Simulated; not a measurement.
# Cd4O4, PBE: a self-consistent calculation at fixed positions

Program: an electronic-structure code (development build), plane waves with its own PAW datasets. The cell is strained, with displaced atoms. It was generated, and needn't be a real material.

## Input

Lengths are in Å, energies in eV and positions fractional. Keys for the starting density, mixing and convergence are left out.

```yaml
crystal:
  lattice:
    - [-2.398708, 2.351038, 4.722005]
    - [2.352808, -2.363512, 4.705292]
    - [2.374539, 2.356055, -0.014594]
  atoms:
    - { symbol: Cd, position: [0.004123, 0.985855, 0.996954] }
    - { symbol: Cd, position: [0.993082, 0.493978, 0.518556] }
    - { symbol: Cd, position: [0.512396, 0.99864, 0.478123] }
    - { symbol: Cd, position: [0.50663, 0.492552, 0.98188] }
    - { symbol: O, position: [0.250349, 0.228837, 0.986126] }
    - { symbol: O, position: [0.285072, 0.727577, 0.540004] }
    - { symbol: O, position: [0.759801, 0.267736, 0.494715] }
    - { symbol: O, position: [0.760294, 0.734087, 0.982585] }
kpoints:
  mp_grid: { grid: [4, 4, 5], shift: [0.5, 0.5, 0.5] }
magnetization:
  spin_polarized: false
scf:
  occupations: { method: cold, width: 0.0259 }
  lower_state_search: "off"
hamiltonian:
  pseudopotentials: { kind: paw }
  xc: pbe
basis:
  ecutwfc: 420
```

## Result

- Free energy: -35285.3515 eV per cell, -4410.6689 eV per atom (its zero depends on the PAW datasets)
- Energy extrapolated to zero smearing: -35285.3515 eV per cell
- Valence electrons: 104
- k-points at the start of the run: 40
- Spin: not polarised

Electrons near each atom are the smooth valence density's integral over a sphere (radii in Å: Cd 1.40, O 0.95). The spheres may overlap, only waves up to 11 Å⁻¹ are summed, and the values aren't ionic charges.

| Atom | Electrons |
|---|---|
| Cd 1 | 18.66 |
| Cd 2 | 18.77 |
| Cd 3 | 18.67 |
| Cd 4 | 18.80 |
| O 5 | 5.57 |
| O 6 | 5.59 |
| O 7 | 5.60 |
| O 8 | 5.60 |

Long-wave Fourier components of the smooth valence density, as its integral over the cell times exp(-iG·r), in electrons:

| h k l | d, Å | Re | Im |
|---|---|---|---|
| 1 0 0 | 5.470 | -0.49 | 2.46 |
| 0 1 0 | 5.445 | -1.28 | 0.22 |
| 1 1 0 | 4.713 | 0.02 | -1.33 |
| 1 -1 0 | 3.347 | 0.10 | -1.73 |
| 0 0 1 | 3.345 | 0.24 | 3.58 |
| 1 0 -1 | 2.868 | -0.19 | -3.46 |
| 0 1 1 | 2.852 | 0.09 | -3.56 |
| 2 1 0 | 2.850 | -1.02 | -2.52 |
| 0 1 -1 | 2.848 | 2.47 | 5.72 |
| 1 0 1 | 2.839 | 2.05 | 0.24 |
| 1 2 0 | 2.839 | -2.23 | 3.66 |
| 1 1 -1 | 2.739 | 33.2 | -0.66 |
| 2 0 0 | 2.735 | 33.8 | 0.30 |
| 0 2 0 | 2.722 | 33.7 | 2.40 |

This state isn't known to be the ground state.
